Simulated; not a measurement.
# Al2ZnRh4, PBEsol: a self-consistent calculation at fixed positions

Program: an electronic-structure code (development build), plane waves with its own PAW datasets. The cell is a known structure type with other elements put in, at an estimated volume. It was generated, and needn't be a real material.

## Input

Lengths are in Å, energies in eV and positions fractional. Keys for the starting density, mixing and convergence are left out.

```yaml
crystal:
  lattice:
    - [0.0, 4.798022, 0.0]
    - [4.798022, 0.0, 0.0]
    - [2.399011, 2.399011, -4.886424]
  atoms:
    - { symbol: Al, position: [0.5, 0.5, 0.0] }
    - { symbol: Zn, position: [0.0, 0.0, 0.0] }
    - { symbol: Al, position: [0.75, 0.25, 0.5] }
    - { symbol: Rh, position: [0.375, 0.375, 0.75] }
    - { symbol: Rh, position: [0.625, 0.125, 0.25] }
    - { symbol: Rh, position: [0.875, 0.875, 0.75] }
    - { symbol: Rh, position: [0.125, 0.625, 0.25] }
kpoints:
  mp_grid: { grid: [4, 4, 4], shift: [0.0, 0.0, 0.5] }
magnetization:
  spin_polarized: false
scf:
  occupations: { method: gaussian, width: 0.0755 }
  lower_state_search: "off"
hamiltonian:
  pseudopotentials: { kind: paw }
  xc: pbesol
basis:
  ecutwfc: 420
```

## Result

- Free energy: -29674.4871 eV per cell, -4239.2124 eV per atom (its zero depends on the PAW datasets)
- Energy extrapolated to zero smearing: -29674.4825 eV per cell
- Valence electrons: 86
- k-points at the start of the run: 12
- Spin: not polarised

Electrons near each atom are the smooth valence density's integral over a sphere (radii in Å: Al 1.40, Zn 1.40, Rh 1.40). The spheres may overlap, only waves up to 11 Å⁻¹ are summed, and the values aren't ionic charges.

| Atom | Electrons |
|---|---|
| Al 1 | 4.19 |
| Zn 2 | 13.22 |
| Al 3 | 4.19 |
| Rh 4 | 16.67 |
| Rh 5 | 16.67 |
| Rh 6 | 16.67 |
| Rh 7 | 16.67 |

Long-wave Fourier components of the smooth valence density, as its integral over the cell times exp(-iG·r), in electrons:

| h k l | d, Å | Re | Im |
|---|---|---|---|
| 0 0 1 | 4.886 | 10.3 | 0.00 |
| 0 1 0 | 4.307 | 8.44 | -1.50 |
| 0 1 1 | 4.307 | 8.44 | 1.50 |
| 1 0 0 | 4.307 | 8.44 | 1.50 |
| 1 0 1 | 4.307 | 8.44 | -1.50 |
| 1 1 1 | 3.393 | 8.96 | 0.00 |
| 1 -1 0 | 3.393 | 8.96 | 0.00 |
| 1 1 0 | 2.787 | 8.84 | 40.3 |
| 1 1 2 | 2.787 | 8.84 | -40.3 |
| 1 -1 1 | 2.787 | 8.84 | 40.3 |
| 1 -1 -1 | 2.787 | 8.84 | -40.3 |
| 0 1 2 | 2.695 | 7.57 | -0.26 |
| 0 1 -1 | 2.695 | 7.57 | 0.26 |
| 1 0 2 | 2.695 | 7.57 | 0.26 |

This state isn't known to be the ground state.
